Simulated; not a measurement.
# S4GeHgCu2, r2SCAN: a self-consistent calculation at fixed positions

Program: an electronic-structure code (development build), plane waves with its own PAW datasets. The cell is strained, with displaced atoms. It was generated, and needn't be a real material.

## Input

Lengths are in Å, energies in eV and positions fractional. Keys for the starting density, mixing and convergence are left out.

```yaml
crystal:
  lattice:
    - [0.106273, 5.306187, 0.043128]
    - [5.339231, 0.106273, 0.043655]
    - [2.680816, 2.664801, -5.121724]
  atoms:
    - { symbol: S, position: [0.394497, 0.40731, 0.736563] }
    - { symbol: S, position: [0.608141, 0.142622, 0.265871] }
    - { symbol: S, position: [0.868896, 0.856508, 0.734365] }
    - { symbol: S, position: [0.141887, 0.605495, 0.26781] }
    - { symbol: Ge, position: [0.510771, 0.500964, 0.996417] }
    - { symbol: Hg, position: [0.00243, 0.989974, 0.990701] }
    - { symbol: Cu, position: [0.751392, 0.248233, 0.506764] }
    - { symbol: Cu, position: [0.252406, 0.744732, 0.497805] }
kpoints:
  mp_grid: { grid: [4, 4, 4], shift: [0.0, 0.5, 0.0] }
magnetization:
  spin_polarized: true
scf:
  occupations: { method: fermi_dirac }
hamiltonian:
  pseudopotentials: { kind: paw }
  xc: r2scan
basis:
  ecutwfc: 500
```

## Result

- Free energy: -35018.9598 eV per cell, -4377.3700 eV per atom (its zero depends on the PAW datasets)
- Energy extrapolated to zero smearing: -35018.9595 eV per cell
- Valence electrons: 96
- k-points at the start of the run: 32
- Spin: collinear, with every site's spin moment under 0.01 μB

Electrons near each atom are the smooth valence density's integral over a sphere (radii in Å: S 1.32, Ge 1.40, Hg 1.40, Cu 1.40). The spheres may overlap, only waves up to 11 Å⁻¹ are summed, and the values aren't ionic charges.

| Atom | Electrons |
|---|---|
| S 1 | 5.60 |
| S 2 | 5.58 |
| S 3 | 5.65 |
| S 4 | 5.60 |
| Ge 5 | 13.45 |
| Hg 6 | 18.82 |
| Cu 7 | 18.95 |
| Cu 8 | 19.11 |

Long-wave Fourier components of the smooth valence density, as the integral over the cell of the density times exp(-iG·r), in electrons:

| h k l | d, Å | Re | Im |
|---|---|---|---|
| 0 0 1 | 5.164 | -7.47 | 1.74 |
| 0 1 0 | 4.771 | 2.57 | 1.37 |
| 1 0 0 | 4.747 | 3.41 | 0.40 |
| 0 1 1 | 4.710 | 4.24 | 1.46 |
| 1 0 1 | 4.687 | 2.64 | 1.42 |
| 1 1 1 | 3.838 | -6.46 | 0.38 |
| 1 -1 0 | 3.688 | -6.56 | -0.65 |
| 1 1 0 | 3.115 | 52.7 | 11.2 |
| 1 1 2 | 3.047 | 50.9 | -9.22 |
| 1 -1 1 | 3.002 | 51.3 | 8.24 |
| 1 -1 -1 | 3.002 | 51.1 | -13.4 |
| 0 1 -1 | 2.914 | 3.44 | 0.39 |
| 1 0 -1 | 2.908 | 4.41 | -0.14 |
| 0 1 2 | 2.872 | 1.73 | 1.57 |

This state isn't known to be the ground state.
